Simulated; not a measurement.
# LaMg3, HSE06 with spin-orbit coupling: a self-consistent calculation at fixed positions

Program: an electronic-structure code (development build), plane waves with its own PAW datasets. The cell is strained, with displaced atoms. It was generated, and needn't be a real material.

## Input

Lengths are in Å, energies in eV and positions fractional. Keys for the starting density, mixing and convergence are left out.

```yaml
crystal:
  lattice:
    - [-0.045628, 3.732627, 3.802969]
    - [3.651699, 0.004925, 3.752416]
    - [3.664554, 3.69493, -0.007931]
  atoms:
    - { symbol: La, position: [0.049327, 0.934648, 0.023445] }
    - { symbol: Mg, position: [0.449243, 0.453868, 0.538415] }
    - { symbol: Mg, position: [0.233074, 0.208113, 0.237966] }
    - { symbol: Mg, position: [0.780303, 0.742109, 0.772273] }
kpoints:
  mp_grid: { grid: [3, 3, 3], shift: [0, 0, 0] }
magnetization:
  noncollinear: true
  spin_orbit: true
scf:
  occupations: { method: fermi_dirac }
hamiltonian:
  pseudopotentials: { kind: paw_fr }
  xc: hse06
basis:
  ecutwfc: 420
```

## Result

The hybrid ran on the mesh above. Its free energy and density were then corrected to a 4×4×4 mesh, by adding the change that a PBE run showed between the two meshes.

- Free energy: -12025.4658 eV per cell, -3006.3665 eV per atom (its zero depends on the PAW datasets)
- Valence electrons: 41
- k-points at the start of the run: 14
- Spin: spinor wavefunctions, with every site's spin moment under 0.01 μB

Electrons near each atom are the smooth valence density's integral over a sphere (radii in Å: La 1.40, Mg 1.40). The spheres may overlap, only waves up to 11 Å⁻¹ are summed, and the values aren't ionic charges.

| Atom | Electrons |
|---|---|
| La 1 | 8.25 |
| Mg 2 | 8.88 |
| Mg 3 | 8.97 |
| Mg 4 | 8.96 |

Long-wave Fourier components of the smooth valence density, as its integral over the cell times exp(-iG·r), in electrons:

| h k l | d, Å | Re | Im |
|---|---|---|---|
| 1 0 0 | 4.351 | 0.75 | -4.68 |
| 0 0 1 | 4.293 | 0.08 | 0.97 |
| 1 1 1 | 4.281 | -7.11 | -3.73 |
| 0 1 0 | 4.274 | -0.33 | 0.46 |
| 1 1 0 | 3.781 | -3.15 | 3.29 |
| 1 0 1 | 3.711 | -2.43 | -0.66 |
| 0 1 1 | 3.680 | -2.14 | -0.13 |
| 2 1 1 | 2.664 | 19.7 | 3.66 |
| 1 0 -1 | 2.658 | 22.1 | 2.91 |
| 0 1 -1 | 2.634 | 21.3 | 7.45 |
| 1 -1 0 | 2.625 | 21.9 | -4.41 |
| 1 2 1 | 2.617 | 19.5 | 7.87 |
| 1 1 2 | 2.602 | 21.1 | 0.86 |
| 2 1 0 | 2.289 | -6.33 | -5.75 |

This state isn't known to be the ground state.
